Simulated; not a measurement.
# Mn2O2, r2SCAN +U: a self-consistent calculation at fixed positions

Program: an electronic-structure code (development build), plane waves with its own PAW datasets. The cell is a known structure type with other elements put in, at an estimated volume. It was generated, and needn't be a real material.

## Input

Lengths are in Å, energies in eV and positions fractional. Keys for the starting density, mixing and convergence are left out.

```yaml
crystal:
  lattice:
    - [4.45317099, 2.22658549, 2.22658549]
    - [2.22658549, 4.45317099, 2.22658549]
    - [2.22658549, 2.22658549, 4.45317099]
  atoms:
    - { symbol: Mn, position: [0.0, 0.0, 0.0], spin: 5.0 }
    - { symbol: Mn, position: [0.5, 0.5, 0.5], spin: -5.0 }
    - { symbol: O, position: [0.25, 0.25, 0.25] }
    - { symbol: O, position: [0.75, 0.75, 0.75] }
kpoints:
  mp_grid: { grid: [7, 7, 7], shift: [0.0, 0.0, 0.0] }
magnetization:
  spin_polarized: true
scf:
  occupations: { method: fermi_dirac }
hamiltonian:
  pseudopotentials: { kind: paw }
  xc: r2scan
  hubbard:
    projectors: all-electron-ortho-atomic
    sites: [{ species: Mn, l: d, u_eff: 3.82 }]
basis:
  ecutwfc: 500
```

## Result

- Free energy: -8946.2839 eV per cell, -2236.5710 eV per atom (its zero depends on the PAW datasets)
- Energy extrapolated to zero smearing: -8946.2839 eV per cell
- Valence electrons: 42
- k-points at the start of the run: 44
- Spin: collinear
- Total spin moment of the cell: about 0.0 μB

Electrons near each atom are the smooth valence density's integral over a sphere (radii in Å: Mn 1.40, O 0.95). The spheres may overlap, only waves up to 11 Å⁻¹ are summed, and the values aren't ionic charges. The spin moments are the program's own, from other spheres that don't overlap.

| Atom | Electrons | Spin moment, μB |
|---|---|---|
| Mn 1 | 14.12 | 4.31 |
| Mn 2 | 14.12 | -4.31 |
| O 3 | 5.74 | 0.00 |
| O 4 | 5.74 | 0.00 |

Long-wave Fourier components of the smooth valence density, as its integral over the cell times exp(-iG·r), in electrons:

| h k l | d, Å | Re | Im |
|---|---|---|---|
| 0 1 1 | 2.571 | 10.7 | 0.00 |
| 1 1 0 | 2.571 | 10.7 | 0.00 |
| 1 0 1 | 2.571 | 10.7 | 0.00 |
| 2 2 2 | 2.571 | 10.7 | 0.00 |
| 1 2 1 | 2.227 | 23.8 | 0.00 |
| 1 1 2 | 2.227 | 23.8 | 0.00 |
| 2 1 1 | 2.227 | 23.8 | 0.00 |
| 0 1 -1 | 1.574 | 15.4 | 0.00 |
| 1 0 -1 | 1.574 | 15.4 | 0.00 |
| 1 -1 0 | 1.574 | 15.4 | 0.00 |
| 2 3 3 | 1.574 | 15.4 | 0.00 |
| 3 3 2 | 1.574 | 15.4 | 0.00 |
| 3 2 3 | 1.574 | 15.4 | 0.00 |
| 0 2 0 | 1.343 | 6.16 | 0.00 |

This state isn't known to be the ground state.
